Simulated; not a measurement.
# Se4Os6Bi4, PBE: a self-consistent calculation at fixed positions

Program: an electronic-structure code (development build), plane waves with its own PAW datasets. The cell is a known structure type with other elements put in, then strained and with its atoms displaced. It was generated, and needn't be a real material.

## Input

Lengths are in Å, energies in eV and positions fractional. Keys for the starting density, mixing and convergence are left out.

```yaml
crystal:
  lattice:
    - [5.64235, 4.147586, -0.000834]
    - [5.640771, -4.14542, 0.004269]
    - [-0.065978, -4.142838, -5.95422]
  atoms:
    - { symbol: Se, position: [0.470047, 0.745864, 0.188105] }
    - { symbol: Se, position: [0.042467, 0.684461, 0.790988] }
    - { symbol: Se, position: [0.565588, 0.22053, 0.847484] }
    - { symbol: Se, position: [0.93726, 0.290907, 0.191818] }
    - { symbol: Os, position: [0.997739, 0.020763, 0.496435] }
    - { symbol: Os, position: [0.460508, 0.534915, 0.480512] }
    - { symbol: Bi, position: [0.543469, 0.222062, 0.295524] }
    - { symbol: Bi, position: [0.471717, 0.829411, 0.641026] }
    - { symbol: Os, position: [0.246291, 0.011124, 0.224236] }
    - { symbol: Os, position: [0.752943, 0.986233, 0.751714] }
    - { symbol: Bi, position: [0.976755, 0.276232, 0.737255] }
    - { symbol: Bi, position: [0.020894, 0.736893, 0.217971] }
    - { symbol: Os, position: [0.772988, 0.739262, 0.466548] }
    - { symbol: Os, position: [0.224058, 0.270213, 0.499588] }
kpoints:
  mp_grid: { grid: [3, 3, 3], shift: [0.5, 0.0, 0.5] }
magnetization:
  spin_polarized: false
scf:
  occupations: { method: fermi_dirac }
  lower_state_search: "off"
hamiltonian:
  pseudopotentials: { kind: paw }
  xc: pbe
basis:
  ecutwfc: 420
```

## Result

- Free energy: -139759.0696 eV per cell, -9982.7907 eV per atom (its zero depends on the PAW datasets)
- Energy extrapolated to zero smearing: -139758.9029 eV per cell
- Valence electrons: 220
- k-points at the start of the run: 14
- Spin: not polarised

Electrons near each atom are the smooth valence density's integral over a sphere (radii in Å: Se 1.40, Os 1.40, Bi 1.40). The spheres may overlap, only waves up to 11 Å⁻¹ are summed, and the values aren't ionic charges.

| Atom | Electrons |
|---|---|
| Se 1 | 15.96 |
| Se 2 | 15.63 |
| Se 3 | 15.42 |
| Se 4 | 15.81 |
| Os 5 | 15.29 |
| Os 6 | 15.31 |
| Bi 7 | 13.01 |
| Bi 8 | 13.30 |
| Os 9 | 15.40 |
| Os 10 | 15.36 |
| Bi 11 | 12.93 |
| Bi 12 | 13.02 |
| Os 13 | 15.18 |
| Os 14 | 15.04 |

Long-wave Fourier components of the smooth valence density, as its integral over the cell times exp(-iG·r), in electrons:

| h k l | d, Å | Re | Im |
|---|---|---|---|
| 0 0 1 | 5.957 | -39.6 | -7.85 |
| 0 1 0 | 5.846 | 22.7 | -0.13 |
| 1 0 -1 | 5.843 | 24.8 | -1.70 |
| 1 0 0 | 5.815 | 5.39 | 2.91 |
| 0 1 1 | 5.808 | 3.17 | -1.82 |
| 1 1 0 | 5.641 | 2.18 | -0.16 |
| 1 -1 -1 | 4.146 | -30.3 | -5.13 |
| 1 1 -1 | 4.119 | 35.3 | 13.4 |
| 1 1 1 | 4.073 | -26.3 | -1.11 |
| 0 1 -1 | 3.425 | -3.75 | -7.01 |
| 1 0 -2 | 3.422 | 0.81 | -0.27 |
| 1 0 1 | 3.405 | -14.4 | 8.56 |
| 1 -1 0 | 3.405 | 4.20 | 7.70 |
| 0 1 2 | 3.402 | 0.14 | -5.43 |

This state isn't known to be the ground state.
